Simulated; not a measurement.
# Bi2O4Br2Sr2, BLYP: a self-consistent calculation at fixed positions

Program: an electronic-structure code (development build), plane waves with its own PAW datasets. The cell is strained, with displaced atoms. It was generated, and needn't be a real material.

## Input

Lengths are in Å, energies in eV and positions fractional. Keys for the starting density, mixing and convergence are left out.

```yaml
crystal:
  lattice:
    - [6.003273, 0.002288, -0.074855]
    - [2.999093, -6.597402, 0.266365]
    - [0.073276, 0.267488, -5.650954]
  atoms:
    - { symbol: Bi, position: [0.087742, 0.838266, 0.741259] }
    - { symbol: Bi, position: [0.9199, 0.163983, 0.257587] }
    - { symbol: O, position: [0.261558, 0.995847, 0.997731] }
    - { symbol: O, position: [0.731275, 0.979232, 0.504428] }
    - { symbol: O, position: [0.778506, 0.973343, 0.99046] }
    - { symbol: O, position: [0.249827, 0.004582, 0.517319] }
    - { symbol: Br, position: [0.746124, 0.517807, 0.757102] }
    - { symbol: Br, position: [0.243144, 0.487169, 0.246707] }
    - { symbol: Sr, position: [0.412714, 0.204709, 0.763923] }
    - { symbol: Sr, position: [0.604563, 0.791436, 0.245657] }
kpoints:
  mp_grid: { grid: [4, 3, 3], shift: [0.0, 0.0, 0.0] }
magnetization:
  spin_polarized: false
scf:
  occupations: { method: tetrahedron }
  lower_state_search: "off"
hamiltonian:
  pseudopotentials: { kind: paw }
  xc: blyp
basis:
  ecutwfc: 420
```

## Result

- Free energy: -39839.7181 eV per cell, -3983.9718 eV per atom (its zero depends on the PAW datasets)
- Valence electrons: 88
- k-points at the start of the run: 19
- Spin: not polarised

Electrons near each atom are the smooth valence density's integral over a sphere (radii in Å: Bi 1.40, O 0.95, Br 1.40, Sr 1.40). The spheres may overlap, only waves up to 11 Å⁻¹ are summed, and the values aren't ionic charges.

| Atom | Electrons |
|---|---|
| Bi 1 | 12.72 |
| Bi 2 | 12.55 |
| O 3 | 5.62 |
| O 4 | 5.62 |
| O 5 | 5.65 |
| O 6 | 5.61 |
| Br 7 | 6.09 |
| Br 8 | 6.09 |
| Sr 9 | 8.10 |
| Sr 10 | 8.13 |

Long-wave Fourier components of the smooth valence density, as the integral over the cell of the density times exp(-iG·r), in electrons:

| h k l | d, Å | Re | Im |
|---|---|---|---|
| 0 1 0 | 6.577 | 28.8 | 1.90 |
| 0 0 1 | 5.631 | 0.00 | 1.19 |
| 1 1 0 | 5.462 | 6.30 | -0.31 |
| 1 0 0 | 5.458 | 8.07 | 0.06 |
| 0 1 -1 | 4.489 | 5.70 | -1.35 |
| 0 1 1 | 4.093 | -6.84 | 1.43 |
| 1 0 1 | 4.046 | 8.16 | -0.97 |
| 1 1 -1 | 3.952 | 8.22 | -0.52 |
| 1 1 1 | 3.891 | -8.61 | 0.98 |
| 1 0 -1 | 3.804 | -8.65 | 0.69 |
| 1 2 0 | 3.542 | 3.81 | -0.54 |
| 1 -1 0 | 3.539 | 5.85 | -0.47 |
| 0 2 0 | 3.288 | 8.61 | 2.48 |
| 1 -1 1 | 3.126 | 33.1 | -1.13 |

This state isn't known to be the ground state.
